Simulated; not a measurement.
# O2Pd, PBEsol +U: a self-consistent calculation at fixed positions

Program: an electronic-structure code (development build), plane waves with its own PAW datasets. The cell is a crystal's, with a point defect. It was generated, and needn't be a real material.

## Input

Lengths are in Å, energies in eV and positions fractional. Keys for the starting density, mixing and convergence are left out.

```yaml
crystal:
  lattice:
    - [0.892552, -1.46144, -2.8918]
    - [0.013573, 1.803962, -2.954319]
    - [5.883939, 1.448689, 2.852859]
  atoms:
    - { symbol: O, position: [0.122262, 0.109001, 0.342119] }
    - { symbol: O, position: [0.864899, 0.928797, 0.668261] }
    - { symbol: Pd, position: [0.015901, 0.980588, 0.004796], spin: 1.0 }
kpoints:
  mp_grid: { grid: [6, 6, 3], shift: [0.0, 0.5, 0.0] }
magnetization:
  spin_polarized: true
scf:
  occupations: { method: fermi_dirac, width: 0.0703 }
  lower_state_search: "off"
hamiltonian:
  pseudopotentials: { kind: paw }
  xc: pbesol
  hubbard:
    projectors: all-electron-ortho-atomic
    sites:
      - { species: Pd, l: d, u_eff: 2.78 }
      - { species: O, l: p, u_eff: 0.0 }
    v: [{ species: [Pd, O], l: [d, p], v: 0.77, r_cut: 2.609 }]
basis:
  ecutwfc: 420
```

## Result

- Free energy: -8017.7952 eV per cell, -2672.5984 eV per atom (its zero depends on the PAW datasets)
- Valence electrons: 30
- Spin: collinear
- Total spin moment of the cell: about 3.9 μB

Electrons near each atom are the smooth valence density's integral over a sphere (radii in Å: O 0.95, Pd 1.40). The spheres may overlap, only waves up to 11 Å⁻¹ are summed, and the values aren't ionic charges. The spin moments are the program's own, from other spheres that don't overlap.

| Atom | Electrons | Spin moment, μB |
|---|---|---|
| O 1 | 5.12 | 1.38 |
| O 2 | 5.12 | 1.38 |
| Pd 3 | 16.86 | 0.78 |

Long-wave Fourier components of the smooth valence density, as the integral over the cell of the density times exp(-iG·r), in electrons:

| h k l | d, Å | Re | Im |
|---|---|---|---|
| 0 0 1 | 6.441 | 10.3 | -0.29 |
| 0 0 2 | 3.221 | 8.15 | -0.47 |
| 0 1 0 | 2.943 | 18.3 | 0.53 |
| 1 1 -1 | 2.916 | 17.4 | 0.30 |
| 1 0 0 | 2.872 | 16.8 | -0.88 |
| 0 1 -1 | 2.852 | 11.1 | 1.67 |
| 1 1 0 | 2.849 | 12.7 | 0.12 |
| 1 0 -1 | 2.750 | 12.8 | -0.60 |
| 0 1 1 | 2.531 | 3.35 | 1.92 |
| 1 0 1 | 2.512 | 2.61 | -1.34 |
| 1 1 -2 | 2.499 | 2.76 | 0.90 |
| 1 1 1 | 2.377 | 2.83 | 0.64 |
| 0 1 -2 | 2.366 | 3.15 | 1.98 |
| 1 0 -2 | 2.286 | 2.52 | -1.02 |

This state isn't known to be the ground state.
